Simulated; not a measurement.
# Bi2EuIO4Pt, LDA: a self-consistent calculation at fixed positions

Program: an electronic-structure code (development build), plane waves with its own PAW datasets. The cell is a crystal's, with a point defect. It was generated, and needn't be a real material.

## Input

Lengths are in Å, energies in eV and positions fractional. Keys for the starting density, mixing and convergence are left out.

```yaml
crystal:
  lattice:
    - [4.177525, -0.019163, -0.052813]
    - [-0.019163, 4.033117, -0.0192]
    - [-0.128698, -0.046787, 10.018274]
  atoms:
    - { symbol: Bi, position: [0.482992, 0.484803, 0.7409] }
    - { symbol: Bi, position: [0.499302, 0.484473, 0.258706] }
    - { symbol: Eu, position: [0.00197, 0.010205, 0.001062] }
    - { symbol: I, position: [0.015499, 0.003044, 0.504359] }
    - { symbol: O, position: [0.504391, 0.992923, 0.849611] }
    - { symbol: O, position: [0.007038, 0.507477, 0.853415] }
    - { symbol: O, position: [0.491242, 0.008451, 0.141392] }
    - { symbol: O, position: [0.99978, 0.491754, 0.148328] }
    - { symbol: Pt, position: [0.967767, 0.228071, 0.730674] }
kpoints:
  mp_grid: { grid: [4, 5, 2], shift: [0.0, 0.0, 0.5] }
magnetization:
  spin_polarized: false
scf:
  occupations: { method: fermi_dirac }
  lower_state_search: "off"
hamiltonian:
  pseudopotentials: { kind: paw }
  xc: lda
basis:
  ecutwfc: 420
```

## Result

- Free energy: -54550.1344 eV per cell, -6061.1260 eV per atom (its zero depends on the PAW datasets)
- Energy extrapolated to zero smearing: -54549.6873 eV per cell
- Valence electrons: 106
- k-points at the start of the run: 20
- Spin: not polarised

Electrons near each atom are the smooth valence density's integral over a sphere (radii in Å: Bi 1.40, Eu 1.40, I 1.40, O 0.95, Pt 1.40). The spheres may overlap, only waves up to 11 Å⁻¹ are summed, and the values aren't ionic charges.

| Atom | Electrons |
|---|---|
| Bi 1 | 13.29 |
| Bi 2 | 12.60 |
| Eu 3 | 14.70 |
| I 4 | 15.23 |
| O 5 | 5.58 |
| O 6 | 6.00 |
| O 7 | 5.56 |
| O 8 | 5.55 |
| Pt 9 | 18.52 |

Long-wave Fourier components of the smooth valence density, as its integral over the cell times exp(-iG·r), in electrons:

| h k l | d, Å | Re | Im |
|---|---|---|---|
| 0 0 1 | 10.015 | 10.4 | 17.5 |
| 0 0 2 | 5.008 | -15.8 | -4.82 |
| 1 0 0 | 4.176 | 17.8 | -0.14 |
| 0 1 0 | 4.033 | 6.24 | -16.3 |
| 1 0 -1 | 3.890 | 0.76 | -12.3 |
| 1 0 1 | 3.820 | -2.67 | 13.2 |
| 0 1 -1 | 3.753 | -11.3 | -1.06 |
| 0 1 1 | 3.729 | 12.3 | 3.29 |
| 0 0 3 | 3.338 | -10.9 | -11.1 |
| 1 0 -2 | 3.248 | 26.3 | 0.89 |
| 1 0 2 | 3.168 | 26.2 | -5.69 |
| 0 1 -2 | 3.156 | 39.2 | 12.7 |
| 0 1 2 | 3.126 | 31.6 | 10.4 |
| 1 -1 0 | 2.915 | 16.0 | 9.72 |

This state isn't known to be the ground state.
